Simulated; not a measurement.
# Ru2Th, a composed functional: a self-consistent calculation at fixed positions

Program: an electronic-structure code (development build), plane waves with its own PAW datasets. The cell is a known structure type with other elements put in, at an estimated volume. It was generated, and needn't be a real material.

## Input

Lengths are in Å, energies in eV and positions fractional. Keys for the starting density, mixing and convergence are left out.

```yaml
crystal:
  lattice:
    - [2.079679, 3.602109, 0.0]
    - [-2.079679, 3.602109, 0.0]
    - [0.0, 0.0, 4.037518]
  atoms:
    - { symbol: Ru, position: [0.3333, 0.3334, 0.5] }
    - { symbol: Ru, position: [0.6666, 0.6667, 0.5] }
    - { symbol: Th, position: [0.0, 0.0, 0.0] }
kpoints:
  mp_grid: { grid: [5, 5, 5], shift: [0.0, 0.0, 0.0] }
magnetization:
  spin_polarized: false
scf:
  occupations: { method: fermi_dirac }
  lower_state_search: "off"
hamiltonian:
  pseudopotentials: { kind: paw }
  xc: { exchange: r2scan, correlation: pbesol }
basis:
  ecutwfc: 500
```

## Result

- Free energy: -25057.2292 eV per cell, -8352.4097 eV per atom (its zero depends on the PAW datasets)
- Energy extrapolated to zero smearing: -25057.1649 eV per cell
- Valence electrons: 44
- k-points at the start of the run: 27
- Spin: not polarised

Electrons near each atom are the smooth valence density's integral over a sphere (radii in Å: Ru 1.40, Th 1.40). The spheres may overlap, only waves up to 11 Å⁻¹ are summed, and the values aren't ionic charges.

| Atom | Electrons |
|---|---|
| Ru 1 | 15.60 |
| Ru 2 | 15.60 |
| Th 3 | 8.57 |

Long-wave Fourier components of the smooth valence density, as its integral over the cell times exp(-iG·r), in electrons:

| h k l | d, Å | Re | Im |
|---|---|---|---|
| 0 0 1 | 4.037 | -17.9 | 0.00 |
| 0 1 0 | 3.602 | -5.95 | 0.00 |
| 1 0 0 | 3.602 | -5.95 | 0.00 |
| 1 1 0 | 3.602 | -5.94 | 0.00 |
| 0 1 1 | 2.688 | 11.6 | 0.00 |
| 0 1 -1 | 2.688 | 11.6 | 0.00 |
| 1 0 1 | 2.688 | 11.6 | 0.00 |
| 1 0 -1 | 2.688 | 11.6 | 0.00 |
| 1 1 1 | 2.688 | 11.6 | 0.00 |
| 1 1 -1 | 2.688 | 11.6 | 0.00 |
| 1 -1 0 | 2.080 | 13.6 | 0.01 |
| 1 2 0 | 2.080 | 13.6 | 0.00 |
| 2 1 0 | 2.080 | 13.6 | 0.00 |
| 0 0 2 | 2.019 | 12.6 | 0.00 |

This state isn't known to be the ground state.
